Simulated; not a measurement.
# PrO2, r2SCAN +U with spin-orbit coupling: a self-consistent calculation at fixed positions

Program: an electronic-structure code (development build), plane waves with its own PAW datasets. The cell is a known structure type with other elements put in, then strained and with its atoms displaced. It was generated, and needn't be a real material.

## Input

Lengths are in Å, energies in eV and positions fractional. Keys for the starting density, mixing and convergence are left out.

```yaml
crystal:
  lattice:
    - [-0.082869, 2.853506, 2.881313]
    - [2.782913, -0.048324, 2.846768]
    - [2.770639, 2.806687, -0.03605]
  atoms:
    - { symbol: Pr, position: [0.017433, 0.002567, 0.985328], spin: 2, spin_axis: [0.66987, -0.45916, -0.58348] }
    - { symbol: O, position: [0.245198, 0.209232, 0.28655] }
    - { symbol: O, position: [0.774548, 0.722181, 0.751939] }
kpoints:
  mp_grid: { grid: [5, 5, 6], shift: [0.0, 0.0, 0.0] }
magnetization:
  noncollinear: true
  spin_orbit: true
scf:
  occupations: { method: fermi_dirac }
hamiltonian:
  pseudopotentials: { kind: paw_fr }
  xc: r2scan
  hubbard:
    projectors: all-electron-ortho-atomic
    sites: [{ species: Pr, l: f, u_eff: 5.97 }]
basis:
  ecutwfc: 500
```

## Result

- Free energy: -8073.3388 eV per cell, -2691.1129 eV per atom (its zero depends on the PAW datasets)
- Energy extrapolated to zero smearing: -8073.3123 eV per cell
- Valence electrons: 25
- k-points at the start of the run: 150
- Spin: spinor wavefunctions
- Total spin moment of the cell: about (0.7, -0.5, -0.6) μB

Electrons near each atom are the smooth valence density's integral over a sphere (radii in Å: Pr 1.40, O 0.95). The spheres may overlap, only waves up to 11 Å⁻¹ are summed, and the values aren't ionic charges. The spin moments are the program's own, under a smooth weight round each atom that overlaps its neighbours', so an atom can show some of a neighbour's spin and they needn't add up to the total.

| Atom | Electrons | Spin moment (x, y, z), μB |
|---|---|---|
| Pr 1 | 10.34 | 1.18, -0.81, -1.03 |
| O 2 | 5.61 | -0.27, 0.19, 0.24 |
| O 3 | 5.60 | -0.29, 0.20, 0.25 |

Eigenvalues of the Hubbard occupation matrices (spin and orbital together):

- Pr 1 4f: 0.01 0.01 0.01 0.01 0.01 0.01 0.01 0.01 0.01 0.01 0.03 0.04 0.94 0.97

Long-wave Fourier components of the smooth valence density, as the integral over the cell of the density times exp(-iG·r), in electrons:

| h k l | d, Å | Re | Im |
|---|---|---|---|
| 1 0 0 | 3.356 | 7.31 | -0.77 |
| 0 1 0 | 3.302 | 6.72 | -0.03 |
| 0 0 1 | 3.282 | 5.23 | 0.71 |
| 1 1 1 | 3.227 | 5.93 | -0.22 |
| 1 1 0 | 2.881 | -3.38 | -2.00 |
| 1 0 1 | 2.853 | -3.42 | 1.51 |
| 0 1 1 | 2.816 | -3.56 | -0.43 |
| 1 0 -1 | 2.039 | 8.57 | -0.15 |
| 1 -1 0 | 2.039 | 8.53 | -1.94 |
| 0 1 -1 | 2.029 | 8.20 | 1.73 |
| 2 1 1 | 2.026 | 8.52 | -0.53 |
| 1 2 1 | 1.990 | 8.14 | 1.35 |
| 1 1 2 | 1.972 | 8.20 | -0.39 |
| 2 1 0 | 1.749 | 0.32 | -0.42 |

This state isn't known to be the ground state. An open f shell has many self-consistent states, and a run often ends in a higher one.
